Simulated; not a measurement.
# Bi4U2, PBE +U: a self-consistent calculation at fixed positions

Program: an electronic-structure code (development build), plane waves with its own PAW datasets. The cell matches entry 9008334 of the Crystallography Open Database, at 1.019 times its volume per atom.

## Input

Lengths are in Å, energies in eV and positions fractional. Keys for the starting density, mixing and convergence are left out.

```yaml
crystal:
  lattice:
    - [4.4725148, 0.0, 0.0]
    - [0.0, 4.4725148, 0.0]
    - [0.0, 0.0, 8.96314102]
  atoms:
    - { symbol: Bi, position: [0.0, 0.0, 0.0], spin: 0.0 }
    - { symbol: Bi, position: [0.5, 0.5, 0.0], spin: 0.0 }
    - { symbol: Bi, position: [0.5, 0.0, 0.643], spin: 0.0 }
    - { symbol: Bi, position: [0.0, 0.5, 0.357], spin: 0.0 }
    - { symbol: U, position: [0.5, 0.0, 0.28], spin: 2.0 }
    - { symbol: U, position: [0.0, 0.5, 0.72], spin: -2.0 }
kpoints:
  mp_grid: { grid: [4, 4, 2], shift: [0.5, 0.5, 0.5] }
magnetization:
  spin_polarized: true
scf:
  occupations: { method: fermi_dirac }
hamiltonian:
  pseudopotentials: { kind: paw }
  xc: pbe
  hubbard: { projectors: atomic, sites: [{ species: U, l: f, u_eff: 3.41 }] }
basis:
  ecutwfc: 420
```

## Result

- Free energy: -77764.7683 eV per cell, -12960.7947 eV per atom (its zero depends on the PAW datasets)
- Energy extrapolated to zero smearing: -77764.7321 eV per cell
- Valence electrons: 88
- k-points at the start of the run: 16 (the crystal's symmetry wasn't imposed)
- Spin: collinear
- Total spin moment of the cell: about 0.0 μB

Electrons near each atom are the smooth valence density's integral over a sphere (radii in Å: Bi 1.40, U 1.40). The spheres may overlap, only waves up to 11 Å⁻¹ are summed, and the values aren't ionic charges. The spin moments are the program's own, from other spheres that don't overlap.

| Atom | Electrons | Spin moment, μB |
|---|---|---|
| Bi 1 | 12.93 | 0.01 |
| Bi 2 | 12.93 | -0.01 |
| Bi 3 | 12.99 | 0.08 |
| Bi 4 | 12.99 | -0.08 |
| U 5 | 10.92 | 2.76 |
| U 6 | 10.92 | -2.76 |

Long-wave Fourier components of the smooth valence density, as the integral over the cell of the density times exp(-iG·r), in electrons:

| h k l | d, Å | Re | Im |
|---|---|---|---|
| 0 0 1 | 8.963 | 5.68 | 0.00 |
| 0 0 2 | 4.482 | 0.33 | 0.00 |
| 0 1 0 | 4.473 | 0.00 | -0.03 |
| 0 1 1 | 4.002 | 0.00 | 0.28 |
| 0 1 -1 | 4.002 | 0.00 | -0.26 |
| 1 0 1 | 4.002 | 0.00 | -0.29 |
| 1 0 -1 | 4.002 | 0.00 | 0.29 |
| 0 1 2 | 3.166 | 0.00 | -11.9 |
| 0 1 -2 | 3.166 | 0.00 | 12.0 |
| 1 0 2 | 3.166 | 0.00 | 12.0 |
| 1 0 -2 | 3.166 | 0.00 | -12.0 |
| 1 1 0 | 3.163 | -11.9 | 0.00 |
| 1 -1 0 | 3.163 | -11.9 | 0.00 |
| 0 0 3 | 2.988 | 35.7 | 0.00 |

This state isn't known to be the ground state. An open f shell has many self-consistent states, and a run often ends in a higher one.
